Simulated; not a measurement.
# Yb2Tl4, r2SCAN: a self-consistent calculation at fixed positions

Program: an electronic-structure code (development build), plane waves with its own PAW datasets. The cell is a known structure type with other elements put in, then strained and with its atoms displaced. It was generated, and needn't be a real material.

## Input

Lengths are in Å, energies in eV and positions fractional. Keys for the starting density, mixing and convergence are left out.

```yaml
crystal:
  lattice:
    - [6.449732, 0.011798, -0.105357]
    - [0.012332, 6.956998, -0.13574]
    - [-0.069444, -0.085596, 4.332981]
  atoms:
    - { symbol: Yb, position: [0.021072, 0.002537, 0.014612] }
    - { symbol: Yb, position: [0.500523, 0.484535, 0.463364] }
    - { symbol: Tl, position: [0.258834, 0.364313, 0.978826] }
    - { symbol: Tl, position: [0.732181, 0.643546, 0.024342] }
    - { symbol: Tl, position: [0.794127, 0.183756, 0.436741] }
    - { symbol: Tl, position: [0.211441, 0.843585, 0.504021] }
kpoints:
  mp_grid: { grid: [3, 3, 4], shift: [0.0, 0.0, 0.0] }
magnetization:
  spin_polarized: false
scf:
  occupations: { method: fermi_dirac }
  lower_state_search: standard
hamiltonian:
  pseudopotentials: { kind: paw }
  xc: r2scan
basis:
  ecutwfc: 500
```

## Result

- Free energy: -73443.2547 eV per cell, -12240.5424 eV per atom (its zero depends on the PAW datasets)
- Energy extrapolated to zero smearing: -73443.1811 eV per cell
- Valence electrons: 100
- k-points at the start of the run: 19
- Spin: not polarised

Electrons near each atom are the smooth valence density's integral over a sphere (radii in Å: Yb 1.40, Tl 1.40). The spheres may overlap, only waves up to 11 Å⁻¹ are summed, and the values aren't ionic charges.

| Atom | Electrons |
|---|---|
| Yb 1 | 22.28 |
| Yb 2 | 22.27 |
| Tl 3 | 11.41 |
| Tl 4 | 11.36 |
| Tl 5 | 11.41 |
| Tl 6 | 11.41 |

Long-wave Fourier components of the smooth valence density, as its integral over the cell times exp(-iG·r), in electrons:

| h k l | d, Å | Re | Im |
|---|---|---|---|
| 0 1 0 | 6.953 | -3.53 | -3.07 |
| 1 0 0 | 6.447 | 3.67 | -2.94 |
| 1 1 0 | 4.734 | 44.8 | -3.10 |
| 1 -1 0 | 4.721 | 41.8 | -4.47 |
| 0 0 1 | 4.329 | 0.97 | -9.86 |
| 0 1 -1 | 3.741 | 19.2 | 0.45 |
| 1 0 -1 | 3.649 | 24.6 | -3.57 |
| 0 1 1 | 3.612 | 15.7 | 3.09 |
| 1 0 1 | 3.541 | 35.0 | -0.10 |
| 0 2 0 | 3.477 | 23.9 | 4.49 |
| 1 1 -1 | 3.278 | -23.4 | 5.57 |
| 2 0 0 | 3.224 | 6.29 | -5.02 |
| 1 -1 1 | 3.195 | 22.6 | -2.14 |
| 1 -1 -1 | 3.186 | 22.1 | 4.99 |

This state isn't known to be the ground state.
